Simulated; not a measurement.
# YSi2Rh2, r2SCAN: a self-consistent calculation at fixed positions

Program: an electronic-structure code (development build), plane waves with its own PAW datasets. The cell is strained, with displaced atoms. It was generated, and needn't be a real material.

## Input

Lengths are in Å, energies in eV and positions fractional. Keys for the starting density, mixing and convergence are left out.

```yaml
crystal:
  lattice:
    - [0.052214, 4.13825, -0.013104]
    - [4.12936, 0.052214, 0.003227]
    - [2.086816, 2.111356, -4.827945]
  atoms:
    - { symbol: "Y", position: [0.955401, 0.033358, 0.005877] }
    - { symbol: Si, position: [0.362913, 0.381001, 0.256276] }
    - { symbol: Si, position: [0.683219, 0.613932, 0.734142] }
    - { symbol: Rh, position: [0.732035, 0.255396, 0.541456] }
    - { symbol: Rh, position: [0.189829, 0.688302, 0.51164] }
kpoints:
  mp_grid: { grid: [5, 5, 4], shift: [0.5, 0.5, 0.5] }
magnetization:
  spin_polarized: false
scf:
  occupations: { method: gaussian, width: 0.0793 }
  lower_state_search: "off"
hamiltonian:
  pseudopotentials: { kind: paw }
  xc: r2scan
basis:
  ecutwfc: 500
```

## Result

- Free energy: -17971.4895 eV per cell, -3594.2979 eV per atom (its zero depends on the PAW datasets)
- Energy extrapolated to zero smearing: -17971.4830 eV per cell
- Valence electrons: 53
- k-points at the start of the run: 50
- Spin: not polarised

Electrons near each atom are the smooth valence density's integral over a sphere (radii in Å: Y 1.40, Si 1.40, Rh 1.40). The spheres may overlap, only waves up to 11 Å⁻¹ are summed, and the values aren't ionic charges.

| Atom | Electrons |
|---|---|
| Y 1 | 8.86 |
| Si 2 | 3.87 |
| Si 3 | 4.94 |
| Rh 4 | 16.77 |
| Rh 5 | 16.97 |

Long-wave Fourier components of the smooth valence density, as its integral over the cell times exp(-iG·r), in electrons:

| h k l | d, Å | Re | Im |
|---|---|---|---|
| 0 0 1 | 4.823 | -20.2 | 4.39 |
| 1 0 1 | 3.811 | -2.27 | 1.52 |
| 0 1 0 | 3.798 | -1.53 | -2.40 |
| 1 0 0 | 3.793 | 7.71 | 2.97 |
| 0 1 1 | 3.793 | 11.8 | -1.69 |
| 1 1 1 | 2.960 | -11.4 | -4.98 |
| 1 -1 0 | 2.886 | -14.5 | 0.54 |
| 1 0 2 | 2.547 | 10.7 | 0.26 |
| 0 1 -1 | 2.539 | 7.00 | -0.03 |
| 0 1 2 | 2.535 | -2.00 | 0.05 |
| 1 0 -1 | 2.531 | 4.29 | 0.81 |
| 1 1 2 | 2.527 | 19.7 | 1.42 |
| 1 1 0 | 2.519 | 19.5 | 7.35 |
| 1 -1 1 | 2.483 | 21.6 | 0.01 |

This state isn't known to be the ground state.
